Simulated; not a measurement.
# CsClO3, PBE: a self-consistent calculation at fixed positions

Program: an electronic-structure code (development build), plane waves with its own PAW datasets. The cell is strained, with displaced atoms. It was generated, and needn't be a real material.

## Input

Lengths are in Å, energies in eV and positions fractional. Keys for the starting density, mixing and convergence are left out.

```yaml
crystal:
  lattice:
    - [3.237441, 1.855091, 2.774141]
    - [-3.189502, 1.859798, 2.715004]
    - [0.028045, -3.763914, 2.777616]
  atoms:
    - { symbol: Cs, position: [0.002299, 0.000708, 0.998414] }
    - { symbol: Cl, position: [0.464833, 0.453033, 0.472825] }
    - { symbol: O, position: [0.521301, 0.139809, 0.522248] }
    - { symbol: O, position: [0.532655, 0.533745, 0.140877] }
    - { symbol: O, position: [0.139292, 0.531252, 0.524622] }
kpoints:
  mp_grid: { grid: [4, 4, 4], shift: [0.5, 0.0, 0.0] }
magnetization:
  spin_polarized: false
scf:
  occupations: { method: fermi_dirac }
  lower_state_search: "off"
hamiltonian:
  pseudopotentials: { kind: paw }
  xc: pbe
basis:
  ecutwfc: 420
```

## Result

- Free energy: -8448.5549 eV per cell, -1689.7110 eV per atom (its zero depends on the PAW datasets)
- Energy extrapolated to zero smearing: -8448.5549 eV per cell
- Valence electrons: 34
- k-points at the start of the run: 32
- Spin: not polarised

Electrons near each atom are the smooth valence density's integral over a sphere (radii in Å: Cs 1.40, Cl 1.28, O 0.95). The spheres may overlap, only waves up to 11 Å⁻¹ are summed, and the values aren't ionic charges.

| Atom | Electrons |
|---|---|
| Cs 1 | 6.69 |
| Cl 2 | 8.43 |
| O 3 | 5.89 |
| O 4 | 5.69 |
| O 5 | 5.76 |

Long-wave Fourier components of the smooth valence density, as the integral over the cell of the density times exp(-iG·r), in electrons:

| h k l | d, Å | Re | Im |
|---|---|---|---|
| 0 0 1 | 4.674 | -6.47 | -3.35 |
| 1 0 0 | 4.644 | -6.37 | -3.42 |
| 0 1 0 | 4.580 | -6.30 | -3.29 |
| 1 0 1 | 3.357 | 6.97 | 8.27 |
| 1 1 0 | 3.311 | 6.31 | 7.78 |
| 0 1 1 | 3.304 | 6.61 | 8.07 |
| 0 1 -1 | 3.239 | 4.42 | 0.39 |
| 1 0 -1 | 3.235 | 4.39 | 0.25 |
| 1 -1 0 | 3.213 | 4.42 | -0.47 |
| 1 1 1 | 2.755 | 4.49 | -13.3 |
| 1 -1 1 | 2.662 | 8.34 | -4.01 |
| 1 1 -1 | 2.651 | 8.49 | -5.38 |
| 1 -1 -1 | 2.634 | 8.28 | 4.75 |
| 0 0 2 | 2.337 | 9.51 | -5.13 |

This state isn't known to be the ground state.
